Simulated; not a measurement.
# Au4Lu4, PBE with spin-orbit coupling: a self-consistent calculation at fixed positions

Program: an electronic-structure code (development build), plane waves with its own PAW datasets. The cell is a known structure type with other elements put in, at an estimated volume, with no exact symmetry. It was generated, and needn't be a real material.

## Input

Lengths are in Å, energies in eV and positions fractional. Keys for the starting density, mixing and convergence are left out.

```yaml
crystal:
  lattice:
    - [7.24753593, 3.61329206, -0.01541305]
    - [-0.01503754, 7.2566592, -0.00040478]
    - [-0.00760508, -0.00020189, 3.63506959]
  atoms:
    - { symbol: Au, position: [0.000682, 0.99602, 0.993831] }
    - { symbol: Au, position: [0.999463, 0.499195, 0.00524] }
    - { symbol: Au, position: [0.495316, 0.252916, 0.003702] }
    - { symbol: Au, position: [0.495096, 0.752884, 0.023725] }
    - { symbol: Lu, position: [0.245451, 0.130543, 0.501161] }
    - { symbol: Lu, position: [0.247813, 0.625419, 0.494718] }
    - { symbol: Lu, position: [0.757528, 0.37782, 0.495133] }
    - { symbol: Lu, position: [0.75029, 0.877194, 0.49648] }
kpoints:
  mp_grid: { grid: [3, 3, 5], shift: [0.5, 0.5, 0.5] }
magnetization:
  noncollinear: true
  spin_orbit: true
scf:
  occupations: { method: methfessel_paxton, width: 0.2285 }
hamiltonian:
  pseudopotentials: { kind: paw_fr }
  xc: pbe
basis:
  ecutwfc: 420
```

## Result

- Free energy: -111752.0530 eV per cell, -13969.0066 eV per atom (its zero depends on the PAW datasets)
- Energy extrapolated to zero smearing: -111752.0536 eV per cell
- Valence electrons: 176
- k-points at the start of the run: 23
- Spin: spinor wavefunctions, with every site's spin moment under 0.01 μB

Electrons near each atom are the smooth valence density's integral over a sphere (radii in Å: Au 1.40, Lu 1.40). The spheres may overlap, only waves up to 11 Å⁻¹ are summed, and the values aren't ionic charges.

| Atom | Electrons |
|---|---|
| Au 1 | 17.85 |
| Au 2 | 17.86 |
| Au 3 | 17.83 |
| Au 4 | 17.83 |
| Lu 5 | 22.72 |
| Lu 6 | 22.72 |
| Lu 7 | 22.71 |
| Lu 8 | 22.70 |

Long-wave Fourier components of the smooth valence density, as its integral over the cell times exp(-iG·r), in electrons:

| h k l | d, Å | Re | Im |
|---|---|---|---|
| 1 0 0 | 7.255 | 2.12 | -1.08 |
| 0 1 0 | 6.501 | -0.60 | -0.10 |
| 1 1 0 | 6.479 | -1.08 | -0.27 |
| 1 -1 0 | 4.032 | 0.03 | 0.87 |
| 2 1 0 | 4.017 | 1.23 | -1.31 |
| 0 0 1 | 3.635 | -21.4 | -3.77 |
| 1 2 0 | 3.628 | -21.2 | 3.38 |
| 2 0 0 | 3.627 | -21.2 | 1.88 |
| 1 0 -1 | 3.255 | -1.93 | -2.95 |
| 0 2 0 | 3.251 | -0.21 | 1.69 |
| 1 0 1 | 3.244 | -1.10 | 1.47 |
| 2 2 0 | 3.240 | -3.06 | 0.31 |
| 0 1 1 | 3.175 | 2.38 | 1.92 |
| 1 1 -1 | 3.173 | 2.06 | 0.38 |

This state isn't known to be the ground state.
